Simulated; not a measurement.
# I2O2Br2, r2SCAN: a self-consistent calculation at fixed positions

Program: an electronic-structure code (development build), plane waves with its own PAW datasets. The cell is disordered. It was generated, and needn't be a real material.

## Input

Lengths are in Å, energies in eV and positions fractional. Keys for the starting density, mixing and convergence are left out.

```yaml
crystal:
  lattice:
    - [4.147104, -0.539918, -0.170098]
    - [0.434247, 6.020914, -0.109124]
    - [0.986525, 0.372852, 5.545405]
  atoms:
    - { symbol: I, position: [0.794864, 0.974167, 0.419293] }
    - { symbol: I, position: [0.309526, 0.761651, 0.04645] }
    - { symbol: O, position: [0.378111, 0.594392, 0.486114] }
    - { symbol: O, position: [0.181269, 0.316975, 0.175118] }
    - { symbol: Br, position: [0.827, 0.536652, 0.741727] }
    - { symbol: Br, position: [0.280204, 0.1954, 0.738482] }
kpoints:
  mp_grid: { grid: [4, 3, 3], shift: [0.0, 0.0, 0.5] }
magnetization:
  spin_polarized: false
scf:
  occupations: { method: gaussian, width: 0.0208 }
  lower_state_search: "off"
hamiltonian:
  pseudopotentials: { kind: paw }
  xc: r2scan
basis:
  ecutwfc: 500
```

## Result

- Free energy: -21766.8969 eV per cell, -3627.8161 eV per atom (its zero depends on the PAW datasets)
- Energy extrapolated to zero smearing: -21766.8958 eV per cell
- Valence electrons: 60
- k-points at the start of the run: 19
- Spin: not polarised

Electrons near each atom are the smooth valence density's integral over a sphere (radii in Å: I 1.40, O 0.95, Br 1.40). The spheres may overlap, only waves up to 11 Å⁻¹ are summed, and the values aren't ionic charges.

| Atom | Electrons |
|---|---|
| I 1 | 14.81 |
| I 2 | 14.80 |
| O 3 | 5.28 |
| O 4 | 5.24 |
| Br 5 | 5.85 |
| Br 6 | 5.85 |

Long-wave Fourier components of the smooth valence density, as its integral over the cell times exp(-iG·r), in electrons:

| h k l | d, Å | Re | Im |
|---|---|---|---|
| 0 1 0 | 6.014 | 4.88 | 10.8 |
| 0 0 1 | 5.588 | -2.48 | -5.84 |
| 0 1 1 | 4.241 | -2.88 | -1.34 |
| 1 0 0 | 4.144 | -1.45 | -8.17 |
| 0 1 -1 | 3.961 | -9.69 | 11.6 |
| 1 0 1 | 3.554 | -3.96 | -18.9 |
| 1 -1 0 | 3.521 | 0.37 | 16.4 |
| 1 1 0 | 3.313 | 5.59 | 3.86 |
| 1 0 -1 | 3.141 | -0.54 | -15.8 |
| 1 -1 1 | 3.076 | -0.01 | -7.94 |
| 1 1 1 | 3.044 | 7.83 | -17.9 |
| 0 2 0 | 3.007 | -1.41 | 0.96 |
| 1 -1 -1 | 2.890 | -24.4 | -7.02 |
| 0 0 2 | 2.794 | 9.66 | -0.46 |

This state isn't known to be the ground state.
